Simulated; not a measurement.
# Pt3Y, a composed functional: a self-consistent calculation at fixed positions

Program: an electronic-structure code (development build), plane waves with its own PAW datasets. The cell is a slab in vacuum. It was generated, and needn't be a real material.

## Input

Lengths are in Å, energies in eV and positions fractional. Keys for the starting density, mixing and convergence are left out.

```yaml
crystal:
  lattice:
    - [4.055698, 0.0, 0.0]
    - [-0.153974, -3.984936, 0.0]
    - [0.0, 0.0, 18.9987094]
  atoms:
    - { symbol: Pt, position: [0.491244, 0.539133, 0.44833945] }
    - { symbol: Pt, position: [0.505981, 0.081082, 0.5525215] }
    - { symbol: Pt, position: [0.039328, 0.551718, 0.55260119] }
    - { symbol: "Y", position: [0.006079, 0.034756, 0.44739881] }
kpoints:
  mp_grid: { grid: [5, 5, 1], shift: [0.5, 0.0, 0.0] }
magnetization:
  spin_polarized: false
scf:
  occupations: { method: cold, width: 0.2204 }
  lower_state_search: "off"
hamiltonian:
  pseudopotentials: { kind: paw }
  xc: { exchange: { rpw86: 0.45, b88: 0.55 }, correlation: lda }
efield:
  axis: 3
  dipole_correction: true
basis:
  ecutwfc: 420
```

## Result

- Free energy: -41934.1474 eV per cell, -10483.5369 eV per atom (its zero depends on the PAW datasets)
- Energy extrapolated to zero smearing: -41934.1624 eV per cell
- Valence electrons: 65
- k-points at the start of the run: 13
- Spin: not polarised

Electrons near each atom are the smooth valence density's integral over a sphere (radii in Å: Pt 1.40, Y 1.40). The spheres may overlap, only waves up to 11 Å⁻¹ are summed, and the values aren't ionic charges.

| Atom | Electrons |
|---|---|
| Pt 1 | 17.10 |
| Pt 2 | 16.95 |
| Pt 3 | 16.96 |
| Y 4 | 9.07 |

Long-wave Fourier components of the smooth valence density, as its integral over the cell times exp(-iG·r), in electrons:

| h k l | d, Å | Re | Im |
|---|---|---|---|
| 0 0 1 | 18.999 | -60.5 | 2.40 |
| 0 0 2 | 9.499 | 48.4 | -4.48 |
| 0 0 3 | 6.333 | -31.4 | 5.93 |
| 0 0 4 | 4.750 | 13.2 | -6.49 |
| 1 0 0 | 4.053 | -7.06 | -3.83 |
| 0 1 0 | 3.985 | -7.39 | -0.46 |
| 1 0 1 | 3.963 | 7.17 | 5.59 |
| 1 0 -1 | 3.963 | 6.04 | 1.56 |
| 0 1 1 | 3.900 | 8.20 | 2.15 |
| 0 1 -1 | 3.900 | 5.63 | -1.30 |
| 0 0 5 | 3.800 | 3.11 | 6.15 |
| 1 0 2 | 3.728 | -6.38 | -6.55 |
| 1 0 -2 | 3.728 | -4.32 | 0.81 |
| 0 1 2 | 3.675 | -7.94 | -3.49 |

This state isn't known to be the ground state.
